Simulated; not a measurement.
# Bi2Sn2, PBE: a self-consistent calculation at fixed positions

Program: an electronic-structure code (development build), plane waves with its own PAW datasets. The cell is a known structure type with other elements put in, then strained and with its atoms displaced. It was generated, and needn't be a real material.

## Input

Lengths are in Å, energies in eV and positions fractional. Keys for the starting density, mixing and convergence are left out.

```yaml
crystal:
  lattice:
    - [5.128313, 0.052943, 0.03826]
    - [0.052943, 5.120008, -0.001658]
    - [0.032744, -0.001419, 4.390729]
  atoms:
    - { symbol: Bi, position: [0.463786, 0.530444, 0.080991] }
    - { symbol: Sn, position: [0.991044, 0.535053, 0.455493] }
    - { symbol: Sn, position: [0.498119, 0.986601, 0.403644] }
    - { symbol: Bi, position: [0.996394, 0.981038, 0.024876] }
kpoints:
  mp_grid: { grid: [4, 4, 4], shift: [0.5, 0.5, 0.5] }
magnetization:
  spin_polarized: false
scf:
  occupations: { method: fermi_dirac }
  lower_state_search: "off"
hamiltonian:
  pseudopotentials: { kind: paw }
  xc: pbe
basis:
  ecutwfc: 420
```

## Result

- Free energy: -36840.2439 eV per cell, -9210.0610 eV per atom (its zero depends on the PAW datasets)
- Energy extrapolated to zero smearing: -36840.2197 eV per cell
- Valence electrons: 58
- k-points at the start of the run: 32
- Spin: not polarised

Electrons near each atom are the smooth valence density's integral over a sphere (radii in Å: Bi 1.40, Sn 1.40). The spheres may overlap, only waves up to 11 Å⁻¹ are summed, and the values aren't ionic charges.

| Atom | Electrons |
|---|---|
| Bi 1 | 12.91 |
| Sn 2 | 12.20 |
| Sn 3 | 12.26 |
| Bi 4 | 12.85 |

Long-wave Fourier components of the smooth valence density, as its integral over the cell times exp(-iG·r), in electrons:

| h k l | d, Å | Re | Im |
|---|---|---|---|
| 1 0 0 | 5.127 | 0.26 | -1.86 |
| 0 1 0 | 5.119 | 0.36 | 6.98 |
| 0 0 1 | 4.390 | 1.29 | -15.8 |
| 1 1 0 | 3.661 | 0.15 | 2.32 |
| 1 -1 0 | 3.586 | -0.45 | 1.02 |
| 1 0 1 | 3.360 | -0.88 | 3.47 |
| 0 1 -1 | 3.334 | 0.16 | -0.18 |
| 0 1 1 | 3.331 | 4.08 | 0.23 |
| 1 0 -1 | 3.311 | 0.85 | -7.27 |
| 1 1 1 | 2.825 | 27.4 | 2.38 |
| 1 1 -1 | 2.798 | 26.7 | -1.07 |
| 1 -1 1 | 2.792 | 27.3 | 5.42 |
| 1 -1 -1 | 2.762 | 24.8 | 1.42 |
| 2 0 0 | 2.563 | 26.3 | 4.12 |

This state isn't known to be the ground state.
